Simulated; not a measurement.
# K2H2F4, PBE: a self-consistent calculation at fixed positions

Program: an electronic-structure code (development build), plane waves with its own PAW datasets. The cell matches entry 1010380 of the Crystallography Open Database, at 0.984 times its volume per atom.

## Input

Lengths are in Å, energies in eV and positions fractional. Keys for the starting density, mixing and convergence are left out.

```yaml
crystal:
  lattice:
    - [-2.820045, 2.820045, 3.387038]
    - [2.820045, -2.820045, 3.387038]
    - [2.820045, 2.820045, -3.387038]
  atoms:
    - { symbol: K, position: [0.0, 0.0, 0.0] }
    - { symbol: K, position: [0.5, 0.5, 0.0] }
    - { symbol: H, position: [0.5, 0.0, 0.5] }
    - { symbol: H, position: [0.0, 0.5, 0.5] }
    - { symbol: F, position: [0.6408, 0.1408, 0.7816] }
    - { symbol: F, position: [0.1408, 0.3592, 0.5] }
    - { symbol: F, position: [0.3592, 0.8592, 0.2184] }
    - { symbol: F, position: [0.8592, 0.6408, 0.5] }
kpoints:
  mp_grid: { grid: [4, 4, 5], shift: [0.5, 0.5, 0.5] }
magnetization:
  spin_polarized: false
scf:
  occupations: { method: fermi_dirac }
  lower_state_search: "off"
hamiltonian:
  pseudopotentials: { kind: paw }
  xc: pbe
basis:
  ecutwfc: 420
```

## Result

- Free energy: -6344.2882 eV per cell, -793.0360 eV per atom (its zero depends on the PAW datasets)
- Energy extrapolated to zero smearing: -6344.2882 eV per cell
- Valence electrons: 48
- k-points at the start of the run: 26
- Spin: not polarised

Electrons near each atom are the smooth valence density's integral over a sphere (radii in Å: K 1.40, H 0.66, F 0.96). The spheres may overlap, only waves up to 11 Å⁻¹ are summed, and the values aren't ionic charges.

| Atom | Electrons |
|---|---|
| K 1 | 8.24 |
| K 2 | 8.24 |
| H 3 | 0.97 |
| H 4 | 0.97 |
| F 5 | 6.84 |
| F 6 | 6.84 |
| F 7 | 6.84 |
| F 8 | 6.84 |

Long-wave Fourier components of the smooth valence density, as its integral over the cell times exp(-iG·r), in electrons:

| h k l | d, Å | Re | Im |
|---|---|---|---|
| 0 0 1 | 3.988 | 1.37 | 0.00 |
| 1 -1 0 | 3.988 | 1.37 | 0.00 |
| 1 1 -1 | 3.387 | 35.9 | 0.00 |
| 1 -1 -1 | 2.820 | 6.27 | 0.00 |
| 1 -1 1 | 2.820 | 6.27 | 0.00 |
| 0 2 -1 | 2.582 | -0.08 | 0.00 |
| 1 1 0 | 2.582 | -0.08 | 0.00 |
| 1 1 -2 | 2.582 | -0.08 | 0.00 |
| 2 0 -1 | 2.582 | -0.08 | 0.00 |
| 2 -1 -1 | 2.364 | -14.4 | 0.00 |
| 0 1 1 | 2.364 | 14.4 | 0.00 |
| 0 1 -2 | 2.364 | -14.4 | 0.00 |
| 1 0 1 | 2.364 | -14.4 | 0.00 |
| 1 0 -2 | 2.364 | 14.4 | 0.00 |

This state isn't known to be the ground state.
